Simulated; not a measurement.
# SrP4, PBE: a self-consistent calculation at fixed positions

Program: an electronic-structure code (development build), plane waves with its own PAW datasets. The cell is a known structure type with other elements put in, at an estimated volume. It was generated, and needn't be a real material.

## Input

Lengths are in Å, energies in eV and positions fractional. Keys for the starting density, mixing and convergence are left out.

```yaml
crystal:
  lattice:
    - [0.0, 4.423235, 0.0]
    - [4.423235, 0.0, 0.0]
    - [2.211618, 2.211618, -5.354705]
  atoms:
    - { symbol: Sr, position: [0.0, 0.0, 0.0] }
    - { symbol: P, position: [0.38, 0.38, 0.24] }
    - { symbol: P, position: [0.62, 0.62, 0.76] }
    - { symbol: P, position: [0.75, 0.25, 0.5] }
    - { symbol: P, position: [0.25, 0.75, 0.5] }
kpoints:
  mp_grid: { grid: [5, 5, 4], shift: [0.5, 0.5, 0.5] }
magnetization:
  spin_polarized: false
scf:
  occupations: { method: fermi_dirac }
  lower_state_search: "off"
hamiltonian:
  pseudopotentials: { kind: paw }
  xc: pbe
basis:
  ecutwfc: 420
```

## Result

- Free energy: -6566.4405 eV per cell, -1313.2881 eV per atom (its zero depends on the PAW datasets)
- Energy extrapolated to zero smearing: -6566.3743 eV per cell
- Valence electrons: 30
- k-points at the start of the run: 30
- Spin: not polarised

Electrons near each atom are the smooth valence density's integral over a sphere (radii in Å: Sr 1.40, P 1.39). The spheres may overlap, only waves up to 11 Å⁻¹ are summed, and the values aren't ionic charges.

| Atom | Electrons |
|---|---|
| Sr 1 | 8.01 |
| P 2 | 4.33 |
| P 3 | 4.33 |
| P 4 | 4.26 |
| P 5 | 4.26 |

Long-wave Fourier components of the smooth valence density, as its integral over the cell times exp(-iG·r), in electrons:

| h k l | d, Å | Re | Im |
|---|---|---|---|
| 0 0 1 | 5.355 | 0.63 | 0.00 |
| 0 1 0 | 4.088 | 2.03 | 0.00 |
| 0 1 1 | 4.088 | 2.03 | 0.00 |
| 1 0 0 | 4.088 | 2.03 | 0.00 |
| 1 0 1 | 4.088 | 2.03 | 0.00 |
| 1 -1 0 | 3.128 | 4.79 | 0.00 |
| 1 1 1 | 3.128 | 4.79 | 0.00 |
| 0 1 2 | 2.778 | 5.94 | 0.00 |
| 0 1 -1 | 2.778 | 5.94 | 0.00 |
| 1 0 2 | 2.778 | 5.94 | 0.00 |
| 1 0 -1 | 2.778 | 5.94 | 0.00 |
| 1 1 0 | 2.701 | 6.82 | 0.00 |
| 1 1 2 | 2.701 | 6.82 | 0.00 |
| 1 -1 -1 | 2.701 | 6.83 | 0.00 |

This state isn't known to be the ground state.
